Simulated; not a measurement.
# PdF6Ca, r2SCAN: a self-consistent calculation at fixed positions

Program: an electronic-structure code (development build), plane waves with its own PAW datasets. The cell is a known structure type with other elements put in, at an estimated volume. It was generated, and needn't be a real material.

## Input

Lengths are in Å, energies in eV and positions fractional. Keys for the starting density, mixing and convergence are left out.

```yaml
crystal:
  lattice:
    - [5.22554, 0.0, 0.0]
    - [-2.61277, 4.525457, 0.0]
    - [-2.61277, 1.508486, 4.913075]
  atoms:
    - { symbol: Pd, position: [0.0, 0.0, 0.0] }
    - { symbol: F, position: [0.245, 0.095, 0.79] }
    - { symbol: F, position: [0.905, 0.36, 0.79] }
    - { symbol: F, position: [0.64, 0.755, 0.79] }
    - { symbol: F, position: [0.755, 0.905, 0.21] }
    - { symbol: F, position: [0.095, 0.64, 0.21] }
    - { symbol: F, position: [0.36, 0.245, 0.21] }
    - { symbol: Ca, position: [0.5, 0.5, 0.5] }
kpoints:
  mp_grid: { grid: [4, 4, 4], shift: [0.0, 0.0, 0.0] }
magnetization:
  spin_polarized: false
scf:
  occupations: { method: fermi_dirac }
  lower_state_search: "off"
hamiltonian:
  pseudopotentials: { kind: paw }
  xc: r2scan
basis:
  ecutwfc: 500
```

## Result

- Free energy: -13668.6071 eV per cell, -1708.5759 eV per atom (its zero depends on the PAW datasets)
- Energy extrapolated to zero smearing: -13668.6071 eV per cell
- Valence electrons: 70
- k-points at the start of the run: 14
- Spin: not polarised

Electrons near each atom are the smooth valence density's integral over a sphere (radii in Å: Pd 1.40, F 0.96, Ca 1.40). The spheres may overlap, only waves up to 11 Å⁻¹ are summed, and the values aren't ionic charges.

| Atom | Electrons |
|---|---|
| Pd 1 | 18.30 |
| F 2 | 6.75 |
| F 3 | 6.75 |
| F 4 | 6.75 |
| F 5 | 6.75 |
| F 6 | 6.75 |
| F 7 | 6.75 |
| Ca 8 | 8.54 |

Long-wave Fourier components of the smooth valence density, as its integral over the cell times exp(-iG·r), in electrons:

| h k l | d, Å | Re | Im |
|---|---|---|---|
| 0 0 1 | 4.913 | 16.8 | 0.00 |
| 0 1 0 | 4.326 | 9.59 | 0.00 |
| 1 0 0 | 4.326 | 9.59 | 0.00 |
| 1 -1 -1 | 4.326 | 9.59 | 0.00 |
| 0 1 1 | 3.856 | 24.4 | 0.00 |
| 1 0 -1 | 3.856 | 24.4 | 0.00 |
| 1 -1 0 | 3.856 | 24.4 | 0.00 |
| 0 1 -1 | 2.857 | 13.3 | 0.00 |
| 1 0 1 | 2.857 | 13.3 | 0.00 |
| 1 -1 -2 | 2.857 | 13.3 | 0.00 |
| 1 1 0 | 2.613 | 0.79 | 0.00 |
| 1 -2 -1 | 2.613 | 0.79 | 0.00 |
| 2 -1 -1 | 2.613 | 0.79 | 0.00 |
| 0 1 2 | 2.470 | 4.43 | 0.00 |

This state isn't known to be the ground state.
